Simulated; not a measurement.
# S2KNi2Ge2I4, r2SCAN: a self-consistent calculation at fixed positions

Program: an electronic-structure code (development build), plane waves with its own PAW datasets. The cell is a stack of two films. It was generated, and needn't be a real material.

## Input

Lengths are in Å, energies in eV and positions fractional. Keys for the starting density, mixing and convergence are left out.

```yaml
crystal:
  lattice:
    - [7.871781, 0.039001, -0.048403]
    - [0.436255, 3.973959, 0.05134]
    - [-0.061246, 0.134715, 9.954795]
  atoms:
    - { symbol: S, position: [0.30502, 0.908113, 0.176007], spin: 0.0 }
    - { symbol: S, position: [0.691055, 0.223486, 0.132606], spin: 0.0 }
    - { symbol: K, position: [0.996723, 0.560115, 0.15141], spin: 0.0 }
    - { symbol: Ni, position: [0.419631, 0.336621, 0.081258], spin: 2.0 }
    - { symbol: Ni, position: [0.567027, 0.776846, 0.227576], spin: 2.0 }
    - { symbol: Ge, position: [0.118542, 0.5005, 0.429255], spin: 0.0 }
    - { symbol: Ge, position: [0.12204, 0.009919, 0.768766], spin: 0.0 }
    - { symbol: I, position: [0.355874, 0.01757, 0.546171], spin: 0.0 }
    - { symbol: I, position: [0.361712, 0.523154, 0.881943], spin: 0.0 }
    - { symbol: I, position: [0.864154, 0.02839, 0.54081], spin: 0.0 }
    - { symbol: I, position: [0.866465, 0.499531, 0.868708], spin: 0.0 }
kpoints:
  mp_grid: { grid: [3, 5, 2], shift: [0.5, 0.0, 0.5] }
magnetization:
  spin_polarized: true
scf:
  occupations: { method: cold, width: 0.193 }
hamiltonian:
  pseudopotentials: { kind: paw }
  xc: r2scan
basis:
  ecutwfc: 500
```

## Result

- Free energy: -53762.7112 eV per cell, -4887.5192 eV per atom (its zero depends on the PAW datasets)
- Energy extrapolated to zero smearing: -53762.7087 eV per cell
- Valence electrons: 153
- k-points at the start of the run: 15
- Spin: collinear
- Total spin moment of the cell: about 3.1 μB

Electrons near each atom are the smooth valence density's integral over a sphere (radii in Å: S 1.32, K 1.40, Ni 1.38, Ge 1.40, I 1.40). The spheres may overlap, only waves up to 11 Å⁻¹ are summed, and the values aren't ionic charges. The spin moments are the program's own, from other spheres that don't overlap.

| Atom | Electrons | Spin moment, μB |
|---|---|---|
| S 1 | 5.49 | 0.21 |
| S 2 | 5.41 | 0.22 |
| K 3 | 7.93 | 0.01 |
| Ni 4 | 18.15 | 1.01 |
| Ni 5 | 17.48 | 1.16 |
| Ge 6 | 12.45 | -0.06 |
| Ge 7 | 12.53 | 0.01 |
| I 8 | 15.10 | 0.01 |
| I 9 | 15.38 | 0.03 |
| I 10 | 15.06 | 0.01 |
| I 11 | 15.13 | 0.02 |

Long-wave Fourier components of the smooth valence density, as its integral over the cell times exp(-iG·r), in electrons:

| h k l | d, Å | Re | Im |
|---|---|---|---|
| 0 0 1 | 9.951 | 10.2 | -2.86 |
| 1 0 0 | 7.820 | -6.50 | -19.7 |
| 1 0 -1 | 6.195 | -27.8 | -23.4 |
| 1 0 1 | 6.104 | -13.5 | 25.7 |
| 0 0 2 | 4.976 | 7.09 | -7.68 |
| 1 0 -2 | 4.227 | -1.40 | -27.5 |
| 1 0 2 | 4.169 | 5.34 | 13.7 |
| 0 1 0 | 3.971 | -7.43 | 0.04 |
| 2 0 0 | 3.910 | 11.8 | 28.2 |
| 0 1 1 | 3.723 | -26.8 | 2.67 |
| 1 1 0 | 3.716 | -8.02 | 0.31 |
| 2 0 -1 | 3.658 | 30.8 | 28.7 |
| 0 1 -1 | 3.654 | -45.5 | -12.2 |
| 2 0 1 | 3.620 | -11.0 | -5.83 |

This state isn't known to be the ground state.
